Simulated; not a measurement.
# Zn2AgAuGe2Ni2Ce2, RPBE: a self-consistent calculation at fixed positions

Program: an electronic-structure code (development build), plane waves with its own PAW datasets. The cell is a stack of two films. It was generated, and needn't be a real material.

## Input

Lengths are in Å, energies in eV and positions fractional. Keys for the starting density, mixing and convergence are left out.

```yaml
crystal:
  lattice:
    - [4.421991, 0.025965, -0.018447]
    - [0.041366, 7.140712, -0.046078]
    - [-0.028781, -0.045126, 7.012589]
  atoms:
    - { symbol: Zn, position: [0.109001, 0.245638, 0.148789] }
    - { symbol: Zn, position: [0.18999, 0.73119, 0.142691] }
    - { symbol: Ag, position: [0.664403, 0.997325, 0.151104] }
    - { symbol: Au, position: [0.6462, 0.467635, 0.185484] }
    - { symbol: Ge, position: [0.75916, 0.951757, 0.691121] }
    - { symbol: Ge, position: [0.259656, 0.440586, 0.869486] }
    - { symbol: Ni, position: [0.732003, 0.477257, 0.676619] }
    - { symbol: Ni, position: [0.265914, 0.001505, 0.911598] }
    - { symbol: Ce, position: [0.252913, 0.702347, 0.502358] }
    - { symbol: Ce, position: [0.283934, 0.231542, 0.491126] }
kpoints:
  mp_grid: { grid: [4, 3, 3], shift: [0.5, 0.5, 0.0] }
magnetization:
  spin_polarized: false
scf:
  occupations: { method: fermi_dirac }
  lower_state_search: "off"
hamiltonian:
  pseudopotentials: { kind: paw }
  xc: rpbe
basis:
  ecutwfc: 420
```

## Result

- Free energy: -60871.4296 eV per cell, -6087.1430 eV per atom (its zero depends on the PAW datasets)
- Energy extrapolated to zero smearing: -60871.1465 eV per cell
- Valence electrons: 150
- k-points at the start of the run: 18
- Spin: not polarised

Electrons near each atom are the smooth valence density's integral over a sphere (radii in Å: Zn 1.40, Ag 1.40, Au 1.40, Ge 1.40, Ni 1.38, Ce 1.40). The spheres may overlap, only waves up to 11 Å⁻¹ are summed, and the values aren't ionic charges.

| Atom | Electrons |
|---|---|
| Zn 1 | 11.51 |
| Zn 2 | 11.27 |
| Ag 3 | 18.02 |
| Au 4 | 17.78 |
| Ge 5 | 12.72 |
| Ge 6 | 12.87 |
| Ni 7 | 17.37 |
| Ni 8 | 17.41 |
| Ce 9 | 9.43 |
| Ce 10 | 9.40 |

Long-wave Fourier components of the smooth valence density, as its integral over the cell times exp(-iG·r), in electrons:

| h k l | d, Å | Re | Im |
|---|---|---|---|
| 0 1 0 | 7.140 | -1.74 | -7.09 |
| 0 0 1 | 7.012 | 21.9 | -2.39 |
| 0 1 -1 | 5.035 | 15.0 | -2.34 |
| 0 1 1 | 4.971 | 11.8 | -5.50 |
| 1 0 0 | 4.422 | -10.8 | -4.80 |
| 1 1 0 | 3.779 | 1.33 | -5.89 |
| 1 0 -1 | 3.754 | -1.63 | -18.6 |
| 1 -1 0 | 3.740 | 2.44 | -5.12 |
| 1 0 1 | 3.726 | -0.20 | -12.6 |
| 0 2 0 | 3.570 | 42.8 | 15.5 |
| 0 0 2 | 3.506 | -17.8 | -35.2 |
| 1 1 -1 | 3.346 | -5.50 | 3.55 |
| 1 1 1 | 3.308 | 0.06 | -9.63 |
| 1 -1 -1 | 3.300 | -10.0 | -5.48 |

This state isn't known to be the ground state.
